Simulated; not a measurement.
# Ga2Mn6C2, PBE: a self-consistent calculation at fixed positions

Program: an electronic-structure code (development build), plane waves with its own PAW datasets. The cell is disordered. It was generated, and needn't be a real material.

## Input

Lengths are in Å, energies in eV and positions fractional. Keys for the starting density, mixing and convergence are left out.

```yaml
crystal:
  lattice:
    - [5.206367, -1.326717, 0.457674]
    - [0.132179, 4.923299, -1.09133]
    - [-0.200973, 0.003576, 4.737138]
  atoms:
    - { symbol: Ga, position: [0.587757, 0.898979, 0.258533] }
    - { symbol: Ga, position: [0.376179, 0.665321, 0.851593] }
    - { symbol: Mn, position: [0.372585, 0.479099, 0.355012] }
    - { symbol: Mn, position: [0.717565, 0.495459, 0.996398] }
    - { symbol: Mn, position: [0.072254, 0.804821, 0.36188] }
    - { symbol: Mn, position: [0.252424, 0.087146, 0.839821] }
    - { symbol: Mn, position: [0.752731, 0.019075, 0.73918] }
    - { symbol: Mn, position: [0.950066, 0.230191, 0.223648] }
    - { symbol: C, position: [0.587933, 0.259645, 0.52229] }
    - { symbol: C, position: [0.97596, 0.541921, 0.659434] }
kpoints:
  mp_grid: { grid: [4, 4, 4], shift: [0.0, 0.0, 0.0] }
magnetization:
  spin_polarized: false
scf:
  occupations: { method: fermi_dirac }
  lower_state_search: "off"
hamiltonian:
  pseudopotentials: { kind: paw }
  xc: pbe
basis:
  ecutwfc: 420
```

## Result

- Free energy: -31451.1664 eV per cell, -3145.1166 eV per atom (its zero depends on the PAW datasets)
- Energy extrapolated to zero smearing: -31450.9041 eV per cell
- Valence electrons: 124
- k-points at the start of the run: 36
- Spin: not polarised

Electrons near each atom are the smooth valence density's integral over a sphere (radii in Å: Ga 1.40, Mn 1.40, C 1.06). The spheres may overlap, only waves up to 11 Å⁻¹ are summed, and the values aren't ionic charges.

| Atom | Electrons |
|---|---|
| Ga 1 | 13.02 |
| Ga 2 | 12.65 |
| Mn 3 | 14.94 |
| Mn 4 | 14.87 |
| Mn 5 | 14.59 |
| Mn 6 | 14.46 |
| Mn 7 | 14.76 |
| Mn 8 | 14.87 |
| C 9 | 3.63 |
| C 10 | 3.47 |

Long-wave Fourier components of the smooth valence density, as its integral over the cell times exp(-iG·r), in electrons:

| h k l | d, Å | Re | Im |
|---|---|---|---|
| 1 0 0 | 5.243 | -4.71 | 1.99 |
| 0 1 0 | 4.793 | 4.05 | 2.80 |
| 0 0 1 | 4.629 | 5.85 | -7.62 |
| 1 -1 0 | 4.028 | 2.43 | 13.1 |
| 0 1 -1 | 3.752 | -5.23 | -14.4 |
| 1 0 -1 | 3.482 | -6.59 | 14.6 |
| 1 0 1 | 3.458 | -3.84 | -0.43 |
| 1 -1 1 | 3.338 | 9.02 | -4.88 |
| 1 1 0 | 3.192 | 15.7 | -3.47 |
| 0 1 1 | 3.024 | -2.93 | 4.92 |
| 1 1 -1 | 2.828 | -3.68 | -25.6 |
| 1 -1 -1 | 2.808 | -5.87 | -3.36 |
| 2 0 0 | 2.622 | -7.70 | 4.15 |
| 2 -1 0 | 2.561 | -13.3 | -23.5 |

This state isn't known to be the ground state.
